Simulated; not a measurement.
# IrMn, r2SCAN +U: a self-consistent calculation at fixed positions

Program: an electronic-structure code (development build), plane waves with its own PAW datasets. The cell is a known structure type with other elements put in, at an estimated volume. It was generated, and needn't be a real material.

## Input

Lengths are in Å, energies in eV and positions fractional. Keys for the starting density, mixing and convergence are left out.

```yaml
crystal:
  lattice:
    - [2.855652, 0.0, 0.0]
    - [0.0, 2.855652, 0.0]
    - [0.0, 0.0, 2.855652]
  atoms:
    - { symbol: Ir, position: [0.5, 0.5, 0.5], spin: 1.0 }
    - { symbol: Mn, position: [0.0, 0.0, 0.0], spin: 4.5 }
kpoints:
  mp_grid: { grid: [6, 6, 6], shift: [0.0, 0.0, 0.0] }
magnetization:
  spin_polarized: true
scf:
  occupations: { method: gaussian, width: 0.0707 }
hamiltonian:
  pseudopotentials: { kind: paw }
  xc: r2scan
  hubbard:
    projectors: all-electron-ortho-atomic
    sites: [{ species: Mn, l: d, u: 6.57, j: 0.93 }]
basis:
  ecutwfc: 500
```

## Result

- Free energy: -15850.0894 eV per cell, -7925.0447 eV per atom (its zero depends on the PAW datasets)
- Energy extrapolated to zero smearing: -15850.0877 eV per cell
- Valence electrons: 32
- k-points at the start of the run: 20
- Spin: collinear
- Total spin moment of the cell: about 4.4 μB

Electrons near each atom are the smooth valence density's integral over a sphere (radii in Å: Ir 1.40, Mn 1.40). The spheres may overlap, only waves up to 11 Å⁻¹ are summed, and the values aren't ionic charges. The spin moments are the program's own, from other spheres that don't overlap.

| Atom | Electrons | Spin moment, μB |
|---|---|---|
| Ir 1 | 16.70 | 0.19 |
| Mn 2 | 15.34 | 4.07 |

Eigenvalues of the Hubbard occupation matrices (spin up; spin down):

- Mn 2 3d: 0.95 0.95 0.95 1.00 1.00; 0.08 0.08 0.14 0.14 0.14

Long-wave Fourier components of the smooth valence density, as the integral over the cell of the density times exp(-iG·r), in electrons:

| h k l | d, Å | Re | Im |
|---|---|---|---|
| 0 0 1 | 2.856 | 0.53 | 0.00 |
| 0 1 0 | 2.856 | 0.53 | 0.00 |
| 1 0 0 | 2.856 | 0.53 | 0.00 |
| 0 1 1 | 2.019 | 13.4 | 0.00 |
| 0 1 -1 | 2.019 | 13.4 | 0.00 |
| 1 0 1 | 2.019 | 13.4 | 0.00 |
| 1 0 -1 | 2.019 | 13.4 | 0.00 |
| 1 1 0 | 2.019 | 13.4 | 0.00 |
| 1 -1 0 | 2.019 | 13.4 | 0.00 |
| 1 1 1 | 1.649 | 2.27 | 0.00 |
| 1 1 -1 | 1.649 | 2.27 | 0.00 |
| 1 -1 1 | 1.649 | 2.27 | 0.00 |
| 1 -1 -1 | 1.649 | 2.27 | 0.00 |
| 0 0 2 | 1.428 | 7.26 | 0.00 |

This state isn't known to be the ground state.
